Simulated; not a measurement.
# Na9Ca4Cl4, PBE: a self-consistent calculation at fixed positions

Program: an electronic-structure code (development build), plane waves with its own PAW datasets. The system is an isolated atom, molecule or cluster in a periodic box.

## Input

Lengths are in Å, energies in eV and positions fractional. Keys for the starting density, mixing and convergence are left out.

```yaml
crystal:
  lattice:
    - [16.919719, 0.0, 0.0]
    - [0.0, 16.998515, 0.0]
    - [0.0, 0.0, 16.731167]
  atoms:
    - { symbol: Na, position: [0.326124526, 0.32461279, 0.47553882] }
    - { symbol: Ca, position: [0.609416836, 0.390614291, 0.465299856] }
    - { symbol: Cl, position: [0.521396609, 0.483073462, 0.67020021] }
    - { symbol: Na, position: [0.655385445, 0.354616836, 0.603716508] }
    - { symbol: Na, position: [0.48554438, 0.340337313, 0.541578514] }
    - { symbol: Cl, position: [0.467693957, 0.349815724, 0.339705096] }
    - { symbol: Ca, position: [0.455013838, 0.533316021, 0.32979979] }
    - { symbol: Cl, position: [0.363258104, 0.634640426, 0.529930069] }
    - { symbol: Na, position: [0.49867998, 0.499653516, 0.467391377] }
    - { symbol: Na, position: [0.337977162, 0.486750535, 0.404523787] }
    - { symbol: Ca, position: [0.377814081, 0.443171565, 0.547317862] }
    - { symbol: Na, position: [0.345700646, 0.644481943, 0.336514802] }
    - { symbol: Na, position: [0.661957736, 0.516786095, 0.532094825] }
    - { symbol: Cl, position: [0.641921543, 0.52700329, 0.33253081] }
    - { symbol: Na, position: [0.673875474, 0.67538721, 0.46115688] }
    - { symbol: Na, position: [0.50824268, 0.660769774, 0.399241636] }
    - { symbol: Ca, position: [0.555729708, 0.622072435, 0.546383403] }
kpoints:
  mp_grid: { grid: [1, 1, 1], shift: [0.0, 0.0, 0.0] }
magnetization:
  spin_polarized: false
scf:
  occupations: { method: fermi_dirac }
  lower_state_search: "off"
hamiltonian:
  pseudopotentials: { kind: paw }
  xc: pbe
basis:
  ecutwfc: 420
```

## Result

- Free energy: -24954.4073 eV per cell, -1467.9063 eV per atom (its zero depends on the PAW datasets)
- Energy extrapolated to zero smearing: -24954.2487 eV per cell
- Valence electrons: 149
- k-points at the start of the run: 1
- Spin: not polarised

Electrons near each atom are the smooth valence density's integral over a sphere (radii in Å: Na 1.40, Ca 1.40, Cl 1.28). The spheres may overlap, only waves up to 11 Å⁻¹ are summed, and the values aren't ionic charges.

| Atom | Electrons |
|---|---|
| Na 1 | 8.36 |
| Ca 2 | 8.53 |
| Cl 3 | 6.14 |
| Na 4 | 8.35 |
| Na 5 | 8.50 |
| Cl 6 | 6.14 |
| Ca 7 | 8.54 |
| Cl 8 | 6.14 |
| Na 9 | 8.79 |
| Na 10 | 8.53 |
| Ca 11 | 8.54 |
| Na 12 | 8.34 |
| Na 13 | 8.50 |
| Cl 14 | 6.14 |
| Na 15 | 8.34 |
| Na 16 | 8.48 |
| Ca 17 | 8.51 |

Long-wave Fourier components of the smooth valence density, as its integral over the cell times exp(-iG·r), in electrons:

| h k l | d, Å | Re | Im |
|---|---|---|---|
| 0 1 0 | 16.998 | -110 | -0.63 |
| 1 0 0 | 16.920 | -109 | -0.67 |
| 0 0 1 | 16.731 | -119 | -23.1 |
| 1 1 0 | 11.992 | 78.7 | 1.02 |
| 1 -1 0 | 11.992 | 85.0 | -0.79 |
| 0 1 1 | 11.924 | 98.8 | 19.4 |
| 0 1 -1 | 11.924 | 75.0 | -14.6 |
| 1 0 1 | 11.897 | 74.9 | 15.6 |
| 1 0 -1 | 11.897 | 97.7 | -18.1 |
| 1 1 1 | 9.747 | -57.5 | -11.4 |
| 1 1 -1 | 9.747 | -58.3 | 9.73 |
| 1 -1 1 | 9.747 | -53.9 | -11.0 |
| 1 -1 -1 | 9.747 | -84.8 | 16.1 |
| 0 2 0 | 8.499 | 30.8 | 0.64 |

This state isn't known to be the ground state.
